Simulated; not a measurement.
# Ag2La2, HSE06 with spin-orbit coupling: a self-consistent calculation at fixed positions

Program: an electronic-structure code (development build), plane waves with its own PAW datasets. The cell is strained, with displaced atoms. It was generated, and needn't be a real material.

## Input

Lengths are in Å, energies in eV and positions fractional. Keys for the starting density, mixing and convergence are left out.

```yaml
crystal:
  lattice:
    - [3.850785, 0.104485, -3.582849]
    - [-0.103633, 3.82542, -0.208117]
    - [3.912197, -0.31175, 3.644261]
  atoms:
    - { symbol: Ag, position: [0.980217, 0.096271, 0.000342] }
    - { symbol: Ag, position: [0.427184, 0.985928, 0.533842] }
    - { symbol: La, position: [0.987612, 0.580991, 0.570108] }
    - { symbol: La, position: [0.494415, 0.515926, 0.016125] }
kpoints:
  mp_grid: { grid: [2, 3, 2], shift: [0, 0, 0] }
magnetization:
  noncollinear: true
  spin_orbit: true
scf:
  occupations: { method: fermi_dirac }
hamiltonian:
  pseudopotentials: { kind: paw_fr }
  xc: hse06
basis:
  ecutwfc: 420
```

## Result

The hybrid ran on the mesh above. Its free energy and density were then corrected to a 4×5×4 mesh, by adding the change that a PBE run showed between the two meshes.

- Free energy: -27692.1390 eV per cell, -6923.0348 eV per atom (its zero depends on the PAW datasets)
- Valence electrons: 60
- k-points at the start of the run: 8
- Spin: spinor wavefunctions, with every site's spin moment under 0.01 μB

Electrons near each atom are the smooth valence density's integral over a sphere (radii in Å: Ag 1.40, La 1.40). The spheres may overlap, only waves up to 11 Å⁻¹ are summed, and the values aren't ionic charges.

| Atom | Electrons |
|---|---|
| Ag 1 | 18.21 |
| Ag 2 | 18.19 |
| La 3 | 8.22 |
| La 4 | 8.18 |

Long-wave Fourier components of the smooth valence density, as its integral over the cell times exp(-iG·r), in electrons:

| h k l | d, Å | Re | Im |
|---|---|---|---|
| 0 0 1 | 5.305 | 1.06 | 5.96 |
| 1 0 0 | 5.242 | 1.56 | -4.91 |
| 1 0 1 | 3.877 | 18.0 | 7.82 |
| 0 1 0 | 3.803 | 16.3 | -3.78 |
| 1 0 -1 | 3.597 | 15.7 | 7.38 |
| 0 1 -1 | 3.279 | -1.78 | -12.0 |
| 1 1 0 | 3.147 | 0.83 | -11.3 |
| 1 -1 0 | 3.014 | -1.75 | 2.23 |
| 0 1 1 | 2.932 | -3.59 | -7.86 |
| 1 -1 1 | 2.789 | 27.4 | 10.4 |
| 1 1 -1 | 2.771 | 25.8 | 2.87 |
| 0 0 2 | 2.653 | 26.9 | -7.77 |
| 1 1 1 | 2.647 | 25.9 | -4.42 |
| 2 0 0 | 2.621 | 23.9 | 12.4 |

This state isn't known to be the ground state.
